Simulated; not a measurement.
# O6W2, HSE06: a self-consistent calculation at fixed positions

Program: an electronic-structure code (development build), plane waves with its own PAW datasets. The cell is strained, with displaced atoms. It was generated, and needn't be a real material.

## Input

Lengths are in Å, energies in eV and positions fractional. Keys for the starting density, mixing and convergence are left out.

```yaml
crystal:
  lattice:
    - [5.64120495, 0.00707947, -0.00747081]
    - [0.00707947, 5.63462905, 0.00491212]
    - [-0.00503386, 0.0033098, 3.78511076]
  atoms:
    - { symbol: O, position: [0.25461971, 0.25486645, 0.49798098] }
    - { symbol: O, position: [0.73696902, 0.76023394, 0.50480363] }
    - { symbol: W, position: [0.24712036, 0.24684181, 0.92542088] }
    - { symbol: W, position: [0.76272489, 0.75138436, 0.06693266] }
    - { symbol: O, position: [0.9996125, 0.99974968, 0.99699435] }
    - { symbol: O, position: [0.49717002, 0.01001567, 0.00763565] }
    - { symbol: O, position: [0.49756363, 0.48982934, 0.01198358] }
    - { symbol: O, position: [0.99688616, 0.5064055, 0.00573804] }
kpoints:
  mp_grid: { grid: [2, 2, 3], shift: [0, 0, 0] }
magnetization:
  spin_polarized: false
scf:
  occupations: { method: fermi_dirac }
hamiltonian:
  pseudopotentials: { kind: paw }
  xc: hse06
basis:
  ecutwfc: 420
```

## Result

The hybrid ran on the mesh above. Its free energy and density were then corrected to a 3×3×5 mesh, by adding the change that a PBE run showed between the two meshes.

- Free energy: -24174.2670 eV per cell, -3021.7834 eV per atom (its zero depends on the PAW datasets)
- Valence electrons: 64
- k-points at the start of the run: 8
- Spin: not polarised

Electrons near each atom are the smooth valence density's integral over a sphere (radii in Å: O 0.95, W 1.40). The spheres may overlap, only waves up to 11 Å⁻¹ are summed, and the values aren't ionic charges.

| Atom | Electrons |
|---|---|
| O 1 | 6.01 |
| O 2 | 5.95 |
| W 3 | 13.48 |
| W 4 | 13.24 |
| O 5 | 5.75 |
| O 6 | 5.70 |
| O 7 | 5.68 |
| O 8 | 5.74 |

Long-wave Fourier components of the smooth valence density, as its integral over the cell times exp(-iG·r), in electrons:

| h k l | d, Å | Re | Im |
|---|---|---|---|
| 1 0 0 | 5.641 | 0.36 | -0.12 |
| 0 1 0 | 5.635 | 0.49 | -0.49 |
| 1 1 0 | 3.992 | -28.0 | 1.48 |
| 1 -1 0 | 3.982 | 28.0 | -0.93 |
| 0 0 1 | 3.785 | 25.8 | -0.25 |
| 1 0 -1 | 3.147 | -5.06 | -0.22 |
| 0 1 1 | 3.144 | 6.26 | 0.19 |
| 0 1 -1 | 3.139 | -6.15 | -0.68 |
| 1 0 1 | 3.139 | 7.38 | 0.36 |
| 2 0 0 | 2.821 | -4.24 | 0.92 |
| 0 2 0 | 2.817 | -4.41 | 0.31 |
| 1 -1 -1 | 2.748 | 3.23 | -2.37 |
| 1 1 -1 | 2.748 | -3.32 | 1.02 |
| 1 1 1 | 2.746 | -2.57 | 0.53 |

This state isn't known to be the ground state.
